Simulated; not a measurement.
# La2Cd2O8, r2SCAN: a self-consistent calculation at fixed positions

Program: an electronic-structure code (development build), plane waves with its own PAW datasets. The cell is a known structure type with other elements put in, then strained and with its atoms displaced. It was generated, and needn't be a real material.

## Input

Lengths are in Å, energies in eV and positions fractional. Keys for the starting density, mixing and convergence are left out.

```yaml
crystal:
  lattice:
    - [-0.022276, 5.613151, -0.003774]
    - [5.526694, -0.022276, -0.026679]
    - [2.781394, 2.799565, -6.089978]
  atoms:
    - { symbol: La, position: [0.893086, 0.652458, 0.742653] }
    - { symbol: La, position: [0.106426, 0.389776, 0.257011] }
    - { symbol: Cd, position: [0.386522, 0.161835, 0.730469] }
    - { symbol: Cd, position: [0.594584, 0.868111, 0.260753] }
    - { symbol: O, position: [0.260129, 0.368138, 0.553608] }
    - { symbol: O, position: [0.851228, 0.233081, 0.077772] }
    - { symbol: O, position: [0.663094, 0.049939, 0.598231] }
    - { symbol: O, position: [0.526616, 0.66383, 0.094461] }
    - { symbol: O, position: [0.724096, 0.602543, 0.455559] }
    - { symbol: O, position: [0.182461, 0.805148, 0.903921] }
    - { symbol: O, position: [0.280923, 0.936921, 0.442884] }
    - { symbol: O, position: [0.449683, 0.20872, 0.97277] }
kpoints:
  mp_grid: { grid: [4, 4, 3], shift: [0.0, 0.0, 0.5] }
magnetization:
  spin_polarized: false
scf:
  occupations: { method: fermi_dirac }
  lower_state_search: "off"
hamiltonian:
  pseudopotentials: { kind: paw }
  xc: r2scan
basis:
  ecutwfc: 500
```

## Result

- Free energy: -33604.5610 eV per cell, -2800.3801 eV per atom (its zero depends on the PAW datasets)
- Energy extrapolated to zero smearing: -33604.2800 eV per cell
- Valence electrons: 110
- k-points at the start of the run: 26
- Spin: not polarised

Electrons near each atom are the smooth valence density's integral over a sphere (radii in Å: La 1.40, Cd 1.40, O 0.95). The spheres may overlap, only waves up to 11 Å⁻¹ are summed, and the values aren't ionic charges.

| Atom | Electrons |
|---|---|
| La 1 | 8.05 |
| La 2 | 8.05 |
| Cd 3 | 20.20 |
| Cd 4 | 19.27 |
| O 5 | 5.69 |
| O 6 | 5.51 |
| O 7 | 5.69 |
| O 8 | 5.54 |
| O 9 | 5.56 |
| O 10 | 5.56 |
| O 11 | 5.63 |
| O 12 | 5.46 |

Long-wave Fourier components of the smooth valence density, as its integral over the cell times exp(-iG·r), in electrons:

| h k l | d, Å | Re | Im |
|---|---|---|---|
| 0 0 1 | 6.074 | -4.84 | -0.27 |
| 1 0 1 | 5.098 | 17.5 | 2.84 |
| 1 0 0 | 5.093 | -25.9 | -3.67 |
| 0 1 1 | 5.049 | 16.5 | 1.60 |
| 0 1 0 | 5.012 | 13.9 | -1.73 |
| 1 -1 0 | 3.954 | -3.60 | -2.60 |
| 1 1 1 | 3.922 | -5.94 | -2.13 |
| 1 -1 -1 | 3.323 | -42.7 | -1.90 |
| 1 1 2 | 3.307 | 39.5 | -1.60 |
| 1 -1 1 | 3.305 | 33.5 | 3.43 |
| 1 0 2 | 3.286 | 15.7 | 3.46 |
| 1 1 0 | 3.283 | -33.7 | -1.32 |
| 1 0 -1 | 3.282 | -13.6 | -1.11 |
| 0 1 2 | 3.282 | -23.0 | -0.99 |

This state isn't known to be the ground state.
